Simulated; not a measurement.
# LaAs, HSE06: a self-consistent calculation at fixed positions

Program: an electronic-structure code (development build), plane waves with its own PAW datasets. The cell is a known structure type with other elements put in, then strained and with its atoms displaced. It was generated, and needn't be a real material.

## Input

Lengths are in Å, energies in eV and positions fractional. Keys for the starting density, mixing and convergence are left out.

```yaml
crystal:
  lattice:
    - [-0.028482, 3.070101, 3.043394]
    - [2.977275, -0.006129, 3.02104]
    - [3.023075, 3.093548, -0.051929]
  atoms:
    - { symbol: La, position: [0.038435, 0.909294, 0.988044] }
    - { symbol: As, position: [0.605466, 0.460097, 0.449433] }
kpoints:
  mp_grid: { grid: [3, 3, 3], shift: [0, 0, 0] }
magnetization:
  spin_polarized: false
scf:
  occupations: { method: fermi_dirac }
hamiltonian:
  pseudopotentials: { kind: paw }
  xc: hse06
basis:
  ecutwfc: 420
```

## Result

The hybrid ran on the mesh above. Its free energy and density were then corrected to a 5×5×5 mesh, by adding the change that a PBE run showed between the two meshes.

- Free energy: -11115.0190 eV per cell, -5557.5095 eV per atom (its zero depends on the PAW datasets)
- Valence electrons: 26
- k-points at the start of the run: 14
- Spin: not polarised

Electrons near each atom are the smooth valence density's integral over a sphere (radii in Å: La 1.40, As 1.40). The spheres may overlap, only waves up to 11 Å⁻¹ are summed, and the values aren't ionic charges.

| Atom | Electrons |
|---|---|
| La 1 | 8.19 |
| As 2 | 14.29 |

Long-wave Fourier components of the smooth valence density, as its integral over the cell times exp(-iG·r), in electrons:

| h k l | d, Å | Re | Im |
|---|---|---|---|
| 0 0 1 | 3.571 | -5.59 | -3.15 |
| 1 0 0 | 3.535 | -3.91 | 5.71 |
| 0 1 0 | 3.499 | -6.59 | -0.05 |
| 1 1 1 | 3.490 | -6.50 | 3.03 |
| 1 0 1 | 3.085 | 13.9 | -4.21 |
| 1 1 0 | 3.057 | 13.2 | -2.86 |
| 0 1 1 | 3.014 | 11.8 | 7.89 |
| 0 1 -1 | 2.182 | 9.38 | 0.38 |
| 1 0 -1 | 2.173 | 6.06 | -6.97 |
| 1 1 2 | 2.162 | 9.13 | 2.56 |
| 2 1 1 | 2.161 | 7.40 | -4.96 |
| 1 -1 0 | 2.150 | 5.93 | -7.37 |
| 1 2 1 | 2.121 | 8.40 | 2.61 |
| 1 0 2 | 1.867 | -5.49 | 0.07 |

This state isn't known to be the ground state.
